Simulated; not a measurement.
# Hf, a composed functional: a self-consistent calculation at fixed positions

Program: an electronic-structure code (development build), plane waves with its own PAW datasets. The system is an isolated atom, molecule or cluster in a periodic box.

## Input

Lengths are in Å, energies in eV and positions fractional. Keys for the starting density, mixing and convergence are left out.

```yaml
crystal:
  lattice:
    - [11.543201, 0.0, 0.0]
    - [0.0, 11.764595, 0.0]
    - [0.0, 0.0, 11.068224]
  atoms:
    - { symbol: Hf, position: [0.5, 0.5, 0.5], spin: 2.0 }
kpoints:
  mp_grid: { grid: [1, 1, 1], shift: [0, 0, 0] }
magnetization:
  spin_polarized: true
scf:
  occupations: { method: gaussian, width: 0.1367 }
hamiltonian:
  pseudopotentials: { kind: paw }
  xc:
    exchange: pbe
    correlation: pbe
    exx: { coeff: 0.234, omega: 0.25 }
basis:
  ecutwfc: 420
```

## Result

- Free energy: -15715.4351 eV per cell, -15715.4351 eV per atom (its zero depends on the PAW datasets)
- Energy extrapolated to zero smearing: -15715.4351 eV per cell
- Valence electrons: 26
- k-points at the start of the run: 1
- Spin: collinear
- Total spin moment of the cell: about 2.0 μB

Electrons near each atom are the smooth valence density's integral over a sphere (radii in Å: Hf 1.40). The spheres may overlap, only waves up to 11 Å⁻¹ are summed, and the values aren't ionic charges. The spin moments are the program's own, from other spheres that don't overlap.

| Atom | Electrons | Spin moment, μB |
|---|---|---|
| Hf 1 | 23.70 | 2.00 |

Long-wave Fourier components of the smooth valence density, as its integral over the cell times exp(-iG·r), in electrons:

| h k l | d, Å | Re | Im |
|---|---|---|---|
| 0 1 0 | 11.765 | -25.1 | 0.00 |
| 1 0 0 | 11.543 | -25.1 | 0.00 |
| 0 0 1 | 11.068 | -25.0 | 0.00 |
| 1 1 0 | 8.239 | 24.2 | 0.00 |
| 1 -1 0 | 8.239 | 24.2 | 0.00 |
| 0 1 1 | 8.061 | 24.2 | 0.00 |
| 0 1 -1 | 8.061 | 24.2 | 0.00 |
| 1 0 1 | 7.989 | 24.1 | 0.00 |
| 1 0 -1 | 7.989 | 24.1 | 0.00 |
| 1 1 1 | 6.609 | -23.4 | 0.00 |
| 1 1 -1 | 6.609 | -23.4 | 0.00 |
| 1 -1 1 | 6.609 | -23.4 | 0.00 |
| 1 -1 -1 | 6.609 | -23.4 | 0.00 |
| 0 2 0 | 5.882 | 22.9 | 0.00 |

This state isn't known to be the ground state.
